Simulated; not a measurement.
# IAg2In, PBE: a self-consistent calculation at fixed positions

Program: an electronic-structure code (development build), plane waves with its own PAW datasets. The cell is a known structure type with other elements put in, then strained and with its atoms displaced. It was generated, and needn't be a real material.

## Input

Lengths are in Å, energies in eV and positions fractional. Keys for the starting density, mixing and convergence are left out.

```yaml
crystal:
  lattice:
    - [0.041396, 3.633353, 3.573759]
    - [3.566511, 0.102063, 3.513091]
    - [3.701633, 3.707808, -0.033059]
  atoms:
    - { symbol: I, position: [0.973611, 0.014105, 0.015797] }
    - { symbol: Ag, position: [0.265539, 0.233529, 0.244378] }
    - { symbol: Ag, position: [0.74735, 0.778314, 0.751078] }
    - { symbol: In, position: [0.518539, 0.483487, 0.50787] }
kpoints:
  mp_grid: { grid: [4, 5, 4], shift: [0.0, 0.5, 0.5] }
magnetization:
  spin_polarized: false
scf:
  occupations: { method: fermi_dirac }
  lower_state_search: "off"
hamiltonian:
  pseudopotentials: { kind: paw }
  xc: pbe
basis:
  ecutwfc: 420
```

## Result

- Free energy: -28290.6138 eV per cell, -7072.6535 eV per atom (its zero depends on the PAW datasets)
- Energy extrapolated to zero smearing: -28290.5889 eV per cell
- Valence electrons: 68
- k-points at the start of the run: 40
- Spin: not polarised

Electrons near each atom are the smooth valence density's integral over a sphere (radii in Å: I 1.40, Ag 1.40, In 1.40). The spheres may overlap, only waves up to 11 Å⁻¹ are summed, and the values aren't ionic charges.

| Atom | Electrons |
|---|---|
| I 1 | 15.03 |
| Ag 2 | 17.96 |
| Ag 3 | 17.97 |
| In 4 | 11.39 |

Long-wave Fourier components of the smooth valence density, as its integral over the cell times exp(-iG·r), in electrons:

| h k l | d, Å | Re | Im |
|---|---|---|---|
| 0 0 1 | 4.245 | 3.72 | -0.78 |
| 1 1 1 | 4.194 | -0.03 | 0.51 |
| 1 0 0 | 4.133 | 1.27 | 3.23 |
| 0 1 0 | 4.039 | 7.29 | -2.22 |
| 1 0 1 | 3.616 | -8.20 | 0.07 |
| 0 1 1 | 3.609 | -7.91 | -1.04 |
| 1 1 0 | 3.559 | -7.90 | 2.95 |
| 1 1 2 | 2.619 | 37.8 | -2.92 |
| 1 0 -1 | 2.568 | 37.0 | 0.64 |
| 2 1 1 | 2.548 | 36.8 | -2.19 |
| 0 1 -1 | 2.526 | 36.5 | -0.07 |
| 1 2 1 | 2.501 | 35.6 | -2.80 |
| 1 -1 0 | 2.494 | 35.5 | 0.70 |
| 0 1 2 | 2.218 | -1.90 | -2.09 |

This state isn't known to be the ground state.
